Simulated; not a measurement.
# S7Ce4, a composed functional: a self-consistent calculation at fixed positions

Program: an electronic-structure code (development build), plane waves with its own PAW datasets. The cell is a crystal's, with a point defect. It was generated, and needn't be a real material.

## Input

Lengths are in Å, energies in eV and positions fractional. Keys for the starting density, mixing and convergence are left out.

```yaml
crystal:
  lattice:
    - [7.473569, -0.22823, -0.191032]
    - [-0.230954, 7.320382, 0.101544]
    - [-3.799436, 0.200076, 6.562909]
  atoms:
    - { symbol: S, position: [0.446327, 0.400906, 0.2558] }
    - { symbol: S, position: [0.530889, 0.9072, 0.226272] }
    - { symbol: S, position: [0.553687, 0.597471, 0.745395] }
    - { symbol: S, position: [0.454958, 0.103537, 0.755176] }
    - { symbol: Ce, position: [0.240451, 0.12402, 0.982271], spin: 1.0 }
    - { symbol: Ce, position: [0.763589, 0.626273, 0.517116], spin: 1.0 }
    - { symbol: Ce, position: [0.755072, 0.880594, 0.016346], spin: 1.0 }
    - { symbol: Ce, position: [0.237405, 0.371993, 0.479448], spin: 1.0 }
    - { symbol: S, position: [0.994317, 0.162154, 0.172641] }
    - { symbol: S, position: [0.013661, 0.658986, 0.333614] }
    - { symbol: S, position: [0.996231, 0.828576, 0.822866] }
kpoints:
  mp_grid: { grid: [3, 3, 3], shift: [0.0, 0.0, 0.5] }
magnetization:
  spin_polarized: true
scf:
  occupations: { method: fermi_dirac }
hamiltonian:
  pseudopotentials: { kind: paw }
  xc: { exchange: rpbe, correlation: pbe }
basis:
  ecutwfc: 420
```

## Result

- Free energy: -32697.9738 eV per cell, -2972.5431 eV per atom (its zero depends on the PAW datasets)
- Energy extrapolated to zero smearing: -32697.6791 eV per cell
- Valence electrons: 90
- k-points at the start of the run: 14
- Spin: collinear
- Total spin moment of the cell: about 1.9 μB

Electrons near each atom are the smooth valence density's integral over a sphere (radii in Å: S 1.32, Ce 1.40). The spheres may overlap, only waves up to 11 Å⁻¹ are summed, and the values aren't ionic charges. The spin moments are the program's own, from other spheres that don't overlap.

| Atom | Electrons | Spin moment, μB |
|---|---|---|
| S 1 | 5.36 | -0.03 |
| S 2 | 5.36 | -0.03 |
| S 3 | 5.33 | -0.03 |
| S 4 | 5.36 | -0.03 |
| Ce 5 | 9.37 | 0.61 |
| Ce 6 | 9.35 | 0.58 |
| Ce 7 | 9.38 | 0.28 |
| Ce 8 | 9.42 | 0.40 |
| S 9 | 5.46 | -0.02 |
| S 10 | 5.41 | -0.02 |
| S 11 | 5.44 | -0.03 |

Long-wave Fourier components of the smooth valence density, as the integral over the cell of the density times exp(-iG·r), in electrons:

| h k l | d, Å | Re | Im |
|---|---|---|---|
| 0 1 0 | 7.308 | 3.03 | 4.21 |
| 1 0 -1 | 6.559 | 2.48 | 5.06 |
| 0 0 1 | 6.462 | 2.79 | -4.66 |
| 1 0 0 | 6.368 | -2.21 | -0.59 |
| 1 -1 -1 | 5.052 | -7.55 | -0.27 |
| 0 1 1 | 4.903 | 22.4 | 0.19 |
| 1 -1 0 | 4.899 | 26.4 | -4.16 |
| 0 1 -1 | 4.781 | 30.1 | -3.90 |
| 1 1 -1 | 4.727 | 1.01 | -3.86 |
| 1 1 0 | 4.709 | -22.5 | 4.27 |
| 1 0 -2 | 3.787 | 3.12 | -3.60 |
| 2 0 -1 | 3.730 | 1.25 | 3.30 |
| 1 0 1 | 3.677 | -0.34 | -2.81 |
| 0 2 0 | 3.654 | -0.02 | -3.80 |

This state isn't known to be the ground state. An open f shell has many self-consistent states, and a run often ends in a higher one.
